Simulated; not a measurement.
# YRb2S4Er, a composed functional: a self-consistent calculation at fixed positions

Program: an electronic-structure code (development build), plane waves with its own PAW datasets. The cell is a stack of two films. It was generated, and needn't be a real material.

## Input

Lengths are in Å, energies in eV and positions fractional. Keys for the starting density, mixing and convergence are left out.

```yaml
crystal:
  lattice:
    - [4.006333, 0.011268, 0.000359]
    - [-2.012921, -3.5118, 0.009578]
    - [0.00141, -0.04432, 15.957527]
  atoms:
    - { symbol: "Y", position: [0.022792, 0.749322, 0.433707] }
    - { symbol: Rb, position: [0.352667, 0.418588, 0.192223] }
    - { symbol: S, position: [0.967621, 0.687885, 0.048025] }
    - { symbol: S, position: [0.632809, 0.045868, 0.348479] }
    - { symbol: S, position: [0.422675, 0.415377, 0.774946] }
    - { symbol: S, position: [0.757854, 0.073506, 0.601736] }
    - { symbol: Er, position: [0.150786, 0.789465, 0.686561], spin: 3.0 }
    - { symbol: Rb, position: [0.758735, 0.081031, 0.923128] }
kpoints:
  mp_grid: { grid: [5, 5, 2], shift: [0.0, 0.5, 0.0] }
magnetization:
  spin_polarized: true
scf:
  occupations: { method: fermi_dirac }
hamiltonian:
  pseudopotentials: { kind: paw }
  xc: { exchange: r2scan, correlation: pbesol }
basis:
  ecutwfc: 500
```

## Result

- Free energy: -26194.6015 eV per cell, -3274.3252 eV per atom (its zero depends on the PAW datasets)
- Energy extrapolated to zero smearing: -26194.5598 eV per cell
- Valence electrons: 75
- k-points at the start of the run: 26
- Spin: collinear
- Total spin moment of the cell: about 1.6 μB

Electrons near each atom are the smooth valence density's integral over a sphere (radii in Å: Y 1.40, Rb 1.40, S 1.32, Er 1.40). The spheres may overlap, only waves up to 11 Å⁻¹ are summed, and the values aren't ionic charges. The spin moments are the program's own, from other spheres that don't overlap.

| Atom | Electrons | Spin moment, μB |
|---|---|---|
| Y 1 | 8.77 | -0.17 |
| Rb 2 | 7.50 | 0.00 |
| S 3 | 5.19 | -0.57 |
| S 4 | 5.46 | 0.00 |
| S 5 | 5.46 | 0.00 |
| S 6 | 5.45 | -0.01 |
| Er 7 | 19.84 | 2.94 |
| Rb 8 | 7.54 | -0.01 |

Long-wave Fourier components of the smooth valence density, as its integral over the cell times exp(-iG·r), in electrons:

| h k l | d, Å | Re | Im |
|---|---|---|---|
| 0 0 1 | 15.957 | -8.77 | 14.3 |
| 0 0 2 | 7.979 | -9.98 | -7.74 |
| 0 0 3 | 5.319 | 16.7 | -9.83 |
| 0 0 4 | 3.989 | -4.26 | 23.7 |
| 0 1 0 | 3.506 | 5.88 | 15.3 |
| 1 -1 0 | 3.487 | -10.0 | -10.0 |
| 1 0 0 | 3.470 | 10.5 | -7.64 |
| 0 1 1 | 3.428 | -14.9 | -3.56 |
| 0 1 -1 | 3.420 | 4.84 | -16.0 |
| 1 -1 -1 | 3.408 | -0.20 | 17.0 |
| 1 -1 1 | 3.405 | 14.0 | -1.08 |
| 1 0 1 | 3.393 | 1.26 | 11.8 |
| 1 0 -1 | 3.389 | -12.8 | -1.88 |
| 0 1 2 | 3.216 | 12.3 | 0.98 |

This state isn't known to be the ground state. An open f shell has many self-consistent states, and a run often ends in a higher one.
